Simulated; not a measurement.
# NbBa2ZnO5, PBE: a self-consistent calculation at fixed positions

Program: an electronic-structure code (development build), plane waves with its own PAW datasets. The cell is a crystal's, with a point defect. It was generated, and needn't be a real material.

## Input

Lengths are in Å, energies in eV and positions fractional. Keys for the starting density, mixing and convergence are left out.

```yaml
crystal:
  lattice:
    - [0.105934, 4.05353, 4.240374]
    - [4.303062, 0.026896, 4.319413]
    - [4.306049, 4.135555, 0.023909]
  atoms:
    - { symbol: Nb, position: [0.014994, 0.988642, 0.009687] }
    - { symbol: Ba, position: [0.282345, 0.23141, 0.245667] }
    - { symbol: Ba, position: [0.778546, 0.760345, 0.698541] }
    - { symbol: Zn, position: [0.511817, 0.515131, 0.482532] }
    - { symbol: O, position: [0.760427, 0.26592, 0.211173] }
    - { symbol: O, position: [0.253104, 0.778706, 0.750038] }
    - { symbol: O, position: [0.779457, 0.211452, 0.771724] }
    - { symbol: O, position: [0.211919, 0.239699, 0.791573] }
    - { symbol: O, position: [0.804422, 0.788476, 0.163611] }
kpoints:
  mp_grid: { grid: [4, 4, 4], shift: [0.0, 0.0, 0.5] }
magnetization:
  spin_polarized: false
scf:
  occupations: { method: fermi_dirac }
  lower_state_search: "off"
hamiltonian:
  pseudopotentials: { kind: paw }
  xc: pbe
basis:
  ecutwfc: 420
```

## Result

- Free energy: -22614.2816 eV per cell, -2512.6980 eV per atom (its zero depends on the PAW datasets)
- Energy extrapolated to zero smearing: -22614.2372 eV per cell
- Valence electrons: 75
- k-points at the start of the run: 32
- Spin: not polarised

Electrons near each atom are the smooth valence density's integral over a sphere (radii in Å: Nb 1.40, Ba 1.40, Zn 1.40, O 0.95). The spheres may overlap, only waves up to 11 Å⁻¹ are summed, and the values aren't ionic charges.

| Atom | Electrons |
|---|---|
| Nb 1 | 12.41 |
| Ba 2 | 7.37 |
| Ba 3 | 7.36 |
| Zn 4 | 10.94 |
| O 5 | 5.62 |
| O 6 | 5.64 |
| O 7 | 5.66 |
| O 8 | 5.67 |
| O 9 | 5.77 |

Long-wave Fourier components of the smooth valence density, as its integral over the cell times exp(-iG·r), in electrons:

| h k l | d, Å | Re | Im |
|---|---|---|---|
| 1 1 1 | 4.906 | 2.76 | 5.17 |
| 0 0 1 | 4.873 | 4.02 | 4.26 |
| 0 1 0 | 4.863 | 4.06 | -3.95 |
| 1 0 0 | 4.745 | 3.61 | 5.04 |
| 1 1 0 | 4.267 | 13.8 | -0.31 |
| 0 1 1 | 4.250 | 12.8 | -0.72 |
| 1 0 1 | 4.080 | 23.4 | 2.67 |
| 1 2 1 | 3.048 | 8.92 | 2.19 |
| 1 1 2 | 2.983 | 16.6 | 2.41 |
| 1 0 -1 | 2.975 | 9.94 | -1.57 |
| 0 1 -1 | 2.969 | 18.1 | -4.14 |
| 2 1 1 | 2.929 | 17.1 | -2.66 |
| 1 -1 0 | 2.905 | 16.8 | -0.89 |
| 1 2 2 | 2.587 | -6.93 | 3.92 |

This state isn't known to be the ground state.
